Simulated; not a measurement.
# Pd4Te4, PBE: a self-consistent calculation at fixed positions

Program: an electronic-structure code (development build), plane waves with its own PAW datasets. The cell is a known structure type with other elements put in, at an estimated volume. It was generated, and needn't be a real material.

## Input

Lengths are in Å, energies in eV and positions fractional. Keys for the starting density, mixing and convergence are left out.

```yaml
crystal:
  lattice:
    - [0.0, 3.599413, 0.0]
    - [6.620011, -1.799707, 0.0]
    - [-0.249024, 1.799707, -8.128141]
  atoms:
    - { symbol: Pd, position: [0.65374, 0.12497, 0.81749] }
    - { symbol: Pd, position: [0.34626, 0.87503, 0.18251] }
    - { symbol: Te, position: [0.92917, 0.69017, 0.83183] }
    - { symbol: Te, position: [0.07083, 0.30983, 0.16817] }
    - { symbol: Pd, position: [0.11073, 0.77307, 0.55161] }
    - { symbol: Pd, position: [0.88927, 0.22693, 0.44839] }
    - { symbol: Te, position: [0.30659, 0.42726, 0.81408] }
    - { symbol: Te, position: [0.69341, 0.57274, 0.18592] }
kpoints:
  mp_grid: { grid: [5, 3, 3], shift: [0.5, 0.5, 0.5] }
magnetization:
  spin_polarized: false
scf:
  occupations: { method: fermi_dirac }
  lower_state_search: "off"
hamiltonian:
  pseudopotentials: { kind: paw }
  xc: pbe
basis:
  ecutwfc: 420
```

## Result

- Free energy: -55803.7253 eV per cell, -6975.4657 eV per atom (its zero depends on the PAW datasets)
- Energy extrapolated to zero smearing: -55803.6638 eV per cell
- Valence electrons: 136
- k-points at the start of the run: 23
- Spin: not polarised

Electrons near each atom are the smooth valence density's integral over a sphere (radii in Å: Pd 1.40, Te 1.40). The spheres may overlap, only waves up to 11 Å⁻¹ are summed, and the values aren't ionic charges.

| Atom | Electrons |
|---|---|
| Pd 1 | 17.13 |
| Pd 2 | 17.13 |
| Te 3 | 14.48 |
| Te 4 | 14.48 |
| Pd 5 | 17.17 |
| Pd 6 | 17.17 |
| Te 7 | 14.43 |
| Te 8 | 14.43 |

Long-wave Fourier components of the smooth valence density, as the integral over the cell of the density times exp(-iG·r), in electrons:

| h k l | d, Å | Re | Im |
|---|---|---|---|
| 0 0 1 | 8.128 | 7.68 | 0.00 |
| 0 1 0 | 6.617 | -7.52 | 0.00 |
| 0 1 -1 | 5.210 | -8.75 | 0.00 |
| 0 1 1 | 5.056 | -9.21 | 0.00 |
| 0 0 2 | 4.064 | -24.1 | 0.00 |
| 0 1 -2 | 3.511 | -11.6 | 0.00 |
| 0 1 2 | 3.417 | 26.9 | 0.00 |
| 1 -1 1 | 3.402 | 16.6 | 0.00 |
| 1 0 0 | 3.402 | 16.6 | 0.00 |
| 1 0 1 | 3.391 | -21.9 | 0.00 |
| 1 -1 0 | 3.391 | -21.9 | 0.00 |
| 0 2 0 | 3.308 | -26.5 | 0.00 |
| 0 2 -1 | 3.098 | 2.24 | 0.00 |
| 0 2 1 | 3.032 | 35.8 | 0.00 |

This state isn't known to be the ground state.
